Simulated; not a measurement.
# LiRb2F6Mo, PBE: a self-consistent calculation at fixed positions

Program: an electronic-structure code (development build), plane waves with its own PAW datasets. The cell is a known structure type with other elements put in, then strained and with its atoms displaced. It was generated, and needn't be a real material.

## Input

Lengths are in Å, energies in eV and positions fractional. Keys for the starting density, mixing and convergence are left out.

```yaml
crystal:
  lattice:
    - [-0.000404, 4.579081, 4.644296]
    - [4.505788, 0.065114, 4.578778]
    - [4.521458, 4.529233, 0.049443]
  atoms:
    - { symbol: Li, position: [0.518595, 0.472388, 0.546776] }
    - { symbol: Rb, position: [0.278925, 0.243776, 0.258645] }
    - { symbol: Rb, position: [0.763799, 0.718271, 0.771125] }
    - { symbol: F, position: [0.785974, 0.217321, 0.257279] }
    - { symbol: F, position: [0.205494, 0.768243, 0.231248] }
    - { symbol: F, position: [0.1915, 0.775827, 0.806142] }
    - { symbol: F, position: [0.765969, 0.273916, 0.741379] }
    - { symbol: F, position: [0.188826, 0.206551, 0.797548] }
    - { symbol: F, position: [0.756068, 0.808286, 0.216822] }
    - { symbol: Mo, position: [0.001036, 0.986555, 0.972651] }
kpoints:
  mp_grid: { grid: [4, 4, 4], shift: [0.0, 0.0, 0.0] }
magnetization:
  spin_polarized: false
scf:
  occupations: { method: fermi_dirac }
  lower_state_search: "off"
hamiltonian:
  pseudopotentials: { kind: paw }
  xc: pbe
basis:
  ecutwfc: 420
```

## Result

- Free energy: -16551.3648 eV per cell, -1655.1365 eV per atom (its zero depends on the PAW datasets)
- Energy extrapolated to zero smearing: -16551.1857 eV per cell
- Valence electrons: 77
- k-points at the start of the run: 36
- Spin: not polarised

Electrons near each atom are the smooth valence density's integral over a sphere (radii in Å: Li 1.40, Rb 1.40, F 0.96, Mo 1.40). The spheres may overlap, only waves up to 11 Å⁻¹ are summed, and the values aren't ionic charges.

| Atom | Electrons |
|---|---|
| Li 1 | 2.40 |
| Rb 2 | 7.44 |
| Rb 3 | 7.44 |
| F 4 | 6.66 |
| F 5 | 6.68 |
| F 6 | 6.88 |
| F 7 | 6.70 |
| F 8 | 6.76 |
| F 9 | 6.73 |
| Mo 10 | 13.68 |

Long-wave Fourier components of the smooth valence density, as its integral over the cell times exp(-iG·r), in electrons:

| h k l | d, Å | Re | Im |
|---|---|---|---|
| 1 0 0 | 5.287 | 17.3 | 1.47 |
| 1 1 1 | 5.286 | 17.0 | 3.34 |
| 0 0 1 | 5.211 | 14.9 | 1.73 |
| 0 1 0 | 5.187 | 14.0 | 0.16 |
| 1 1 0 | 4.586 | 14.6 | 0.34 |
| 1 0 1 | 4.521 | 13.0 | 1.39 |
| 0 1 1 | 4.514 | 13.6 | 2.44 |
| 2 1 1 | 3.261 | 9.43 | -5.26 |
| 1 0 -1 | 3.223 | 10.3 | -6.46 |
| 1 2 1 | 3.211 | 9.01 | 2.34 |
| 1 1 2 | 3.200 | 7.58 | 2.99 |
| 1 -1 0 | 3.189 | 8.53 | -4.06 |
| 0 1 -1 | 3.179 | 8.78 | 7.00 |
| 2 1 0 | 2.779 | 8.03 | -0.77 |

This state isn't known to be the ground state.
